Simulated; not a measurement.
# Pd4As4S4, PBE: a self-consistent calculation at fixed positions

Program: an electronic-structure code (development build), plane waves with its own PAW datasets. The cell is strained, with displaced atoms. It was generated, and needn't be a real material.

## Input

Lengths are in Å, energies in eV and positions fractional. Keys for the starting density, mixing and convergence are left out.

```yaml
crystal:
  lattice:
    - [5.825875, -0.089667, 0.110142]
    - [-0.089667, 6.042576, -0.073149]
    - [0.110142, -0.073149, 6.438785]
  atoms:
    - { symbol: Pd, position: [0.977817, 0.983294, 0.984936] }
    - { symbol: Pd, position: [0.511869, 0.989693, 0.485501] }
    - { symbol: Pd, position: [0.50005, 0.498295, 0.005392] }
    - { symbol: Pd, position: [0.95537, 0.488842, 0.506761] }
    - { symbol: As, position: [0.647263, 0.608592, 0.588093] }
    - { symbol: As, position: [0.850993, 0.400518, 0.078301] }
    - { symbol: As, position: [0.049624, 0.843206, 0.361483] }
    - { symbol: As, position: [0.407633, 0.113628, 0.899615] }
    - { symbol: S, position: [0.37236, 0.40089, 0.37458] }
    - { symbol: S, position: [0.068012, 0.622407, 0.920865] }
    - { symbol: S, position: [0.848439, 0.118929, 0.655902] }
    - { symbol: S, position: [0.584822, 0.931093, 0.097908] }
kpoints:
  mp_grid: { grid: [3, 3, 3], shift: [0.5, 0.0, 0.5] }
magnetization:
  spin_polarized: false
scf:
  occupations: { method: fermi_dirac }
  lower_state_search: "off"
hamiltonian:
  pseudopotentials: { kind: paw }
  xc: pbe
basis:
  ecutwfc: 420
```

## Result

- Free energy: -50923.9168 eV per cell, -4243.6597 eV per atom (its zero depends on the PAW datasets)
- Energy extrapolated to zero smearing: -50923.8274 eV per cell
- Valence electrons: 156
- k-points at the start of the run: 14
- Spin: not polarised

Electrons near each atom are the smooth valence density's integral over a sphere (radii in Å: Pd 1.40, As 1.40, S 1.32). The spheres may overlap, only waves up to 11 Å⁻¹ are summed, and the values aren't ionic charges.

| Atom | Electrons |
|---|---|
| Pd 1 | 17.48 |
| Pd 2 | 17.22 |
| Pd 3 | 17.44 |
| Pd 4 | 17.79 |
| As 5 | 14.60 |
| As 6 | 14.44 |
| As 7 | 13.83 |
| As 8 | 14.30 |
| S 9 | 5.23 |
| S 10 | 5.59 |
| S 11 | 5.32 |
| S 12 | 5.62 |

Long-wave Fourier components of the smooth valence density, as its integral over the cell times exp(-iG·r), in electrons:

| h k l | d, Å | Re | Im |
|---|---|---|---|
| 0 0 1 | 6.434 | 4.71 | -1.33 |
| 0 1 0 | 6.039 | -3.24 | 3.64 |
| 1 0 0 | 5.821 | 0.29 | 18.5 |
| 0 1 -1 | 4.454 | -1.81 | -18.5 |
| 1 0 1 | 4.395 | -4.17 | -15.8 |
| 0 1 1 | 4.355 | 8.56 | -16.0 |
| 1 -1 0 | 4.255 | -1.93 | -23.8 |
| 1 0 -1 | 4.242 | 0.70 | 5.37 |
| 1 1 0 | 4.130 | -3.46 | -7.36 |
| 1 -1 1 | 3.619 | 20.8 | 2.67 |
| 1 1 1 | 3.491 | 35.9 | -3.84 |
| 1 -1 -1 | 3.482 | 24.4 | -7.10 |
| 1 1 -1 | 3.461 | 25.2 | 12.4 |
| 0 0 2 | 3.217 | 61.7 | 4.75 |

This state isn't known to be the ground state.
